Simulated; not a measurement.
# Cu4Se6Sn2, PBE: a self-consistent calculation at fixed positions

Program: an electronic-structure code (development build), plane waves with its own PAW datasets. The cell is a known structure type with other elements put in, then strained and with its atoms displaced. It was generated, and needn't be a real material.

## Input

Lengths are in Å, energies in eV and positions fractional. Keys for the starting density, mixing and convergence are left out.

```yaml
crystal:
  lattice:
    - [6.949795, 0.059639, 0.071402]
    - [3.423187, -6.000121, 0.089601]
    - [2.243999, 0.078581, -6.731718]
  atoms:
    - { symbol: Cu, position: [0.245906, 0.486775, 0.50265] }
    - { symbol: Cu, position: [0.728117, 0.51311, 0.001436] }
    - { symbol: Cu, position: [0.387663, 0.168412, 0.018598] }
    - { symbol: Cu, position: [0.553384, 0.824958, 0.516515] }
    - { symbol: Se, position: [0.772617, 0.1585, 0.893367] }
    - { symbol: Se, position: [0.927353, 0.846435, 0.390353] }
    - { symbol: Se, position: [0.591017, 0.525351, 0.388209] }
    - { symbol: Se, position: [0.116091, 0.471703, 0.883869] }
    - { symbol: Se, position: [0.472137, 0.815707, 0.881099] }
    - { symbol: Se, position: [0.284166, 0.176927, 0.385476] }
    - { symbol: Sn, position: [0.08485, 0.819389, 0.003812] }
    - { symbol: Sn, position: [0.905948, 0.180636, 0.501486] }
kpoints:
  mp_grid: { grid: [3, 3, 3], shift: [0.0, 0.0, 0.0] }
magnetization:
  spin_polarized: false
scf:
  occupations: { method: tetrahedron }
  lower_state_search: "off"
hamiltonian:
  pseudopotentials: { kind: paw }
  xc: pbe
total_charge: 2
basis:
  ecutwfc: 420
```

## Result

- Free energy: -71383.0828 eV per cell, -5948.5902 eV per atom (its zero depends on the PAW datasets)
- Valence electrons: 198
- k-points at the start of the run: 14
- Spin: not polarised

Electrons near each atom are the smooth valence density's integral over a sphere (radii in Å: Cu 1.40, Se 1.40, Sn 1.40). The spheres may overlap, only waves up to 11 Å⁻¹ are summed, and the values aren't ionic charges.

| Atom | Electrons |
|---|---|
| Cu 1 | 18.44 |
| Cu 2 | 18.45 |
| Cu 3 | 18.39 |
| Cu 4 | 18.48 |
| Se 5 | 14.99 |
| Se 6 | 15.02 |
| Se 7 | 15.04 |
| Se 8 | 14.99 |
| Se 9 | 15.05 |
| Se 10 | 15.07 |
| Sn 11 | 12.21 |
| Sn 12 | 12.25 |

Long-wave Fourier components of the smooth valence density, as its integral over the cell times exp(-iG·r), in electrons:

| h k l | d, Å | Re | Im |
|---|---|---|---|
| 0 0 1 | 6.754 | -0.39 | 0.11 |
| 0 1 0 | 6.029 | -8.76 | 0.10 |
| 1 0 0 | 5.826 | -15.7 | -3.03 |
| 1 1 0 | 5.774 | -14.1 | -4.89 |
| 1 0 1 | 5.182 | -1.08 | 7.52 |
| 1 1 1 | 5.087 | 0.95 | -6.25 |
| 0 1 -1 | 4.538 | 2.38 | -8.75 |
| 0 1 1 | 4.458 | -2.04 | -11.2 |
| 1 1 -1 | 3.917 | -4.41 | -4.83 |
| 1 0 -1 | 3.906 | 3.64 | 7.51 |
| 1 -1 0 | 3.451 | 10.5 | 9.44 |
| 1 2 0 | 3.419 | 9.59 | 9.12 |
| 2 1 1 | 3.412 | 0.72 | 0.11 |
| 0 0 2 | 3.377 | 88.5 | 61.0 |

This state isn't known to be the ground state.
